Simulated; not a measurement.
# La2Ni2As2O2, r2SCAN: a self-consistent calculation at fixed positions

Program: an electronic-structure code (development build), plane waves with its own PAW datasets. The cell is a known structure type with other elements put in, at an estimated volume. It was generated, and needn't be a real material.

## Input

Lengths are in Å, energies in eV and positions fractional. Keys for the starting density, mixing and convergence are left out.

```yaml
crystal:
  lattice:
    - [4.04139154, 0.0, 0.0]
    - [0.0, 4.04139154, 0.0]
    - [0.0, 0.0, 8.75402913]
  atoms:
    - { symbol: La, position: [0.25, 0.25, 0.14154] }
    - { symbol: La, position: [0.75, 0.75, 0.85846] }
    - { symbol: Ni, position: [0.75, 0.25, 0.5] }
    - { symbol: Ni, position: [0.25, 0.75, 0.5] }
    - { symbol: As, position: [0.25, 0.25, 0.6512] }
    - { symbol: As, position: [0.75, 0.75, 0.3488] }
    - { symbol: O, position: [0.75, 0.25, 0.0] }
    - { symbol: O, position: [0.25, 0.75, 0.0] }
kpoints:
  mp_grid: { grid: [5, 5, 2], shift: [0.0, 0.0, 0.0] }
magnetization:
  spin_polarized: false
scf:
  occupations: { method: fermi_dirac }
  lower_state_search: "off"
hamiltonian:
  pseudopotentials: { kind: paw }
  xc: r2scan
basis:
  ecutwfc: 500
```

## Result

- Free energy: -35097.2171 eV per cell, -4387.1521 eV per atom (its zero depends on the PAW datasets)
- Energy extrapolated to zero smearing: -35097.1432 eV per cell
- Valence electrons: 100
- k-points at the start of the run: 12
- Spin: not polarised

Electrons near each atom are the smooth valence density's integral over a sphere (radii in Å: La 1.40, Ni 1.38, As 1.40, O 0.95). The spheres may overlap, only waves up to 11 Å⁻¹ are summed, and the values aren't ionic charges.

| Atom | Electrons |
|---|---|
| La 1 | 8.29 |
| La 2 | 8.29 |
| Ni 3 | 17.63 |
| Ni 4 | 17.63 |
| As 5 | 14.22 |
| As 6 | 14.22 |
| O 7 | 5.76 |
| O 8 | 5.76 |

Long-wave Fourier components of the smooth valence density, as its integral over the cell times exp(-iG·r), in electrons:

| h k l | d, Å | Re | Im |
|---|---|---|---|
| 0 0 1 | 8.754 | -27.5 | 0.00 |
| 0 0 2 | 4.377 | 31.4 | 0.00 |
| 0 1 1 | 3.669 | 10.1 | 0.00 |
| 0 1 -1 | 3.669 | -10.1 | 0.00 |
| 1 0 1 | 3.669 | 10.1 | 0.00 |
| 1 0 -1 | 3.669 | -10.1 | 0.00 |
| 0 1 2 | 2.969 | -26.7 | 0.00 |
| 0 1 -2 | 2.969 | 26.7 | 0.00 |
| 1 0 2 | 2.969 | -26.7 | 0.00 |
| 1 0 -2 | 2.969 | 26.7 | 0.00 |
| 0 0 3 | 2.918 | -5.67 | 0.00 |
| 1 1 0 | 2.858 | 8.62 | 0.00 |
| 1 -1 0 | 2.858 | -8.62 | 0.00 |
| 1 1 1 | 2.717 | -10.7 | 0.00 |

This state isn't known to be the ground state.
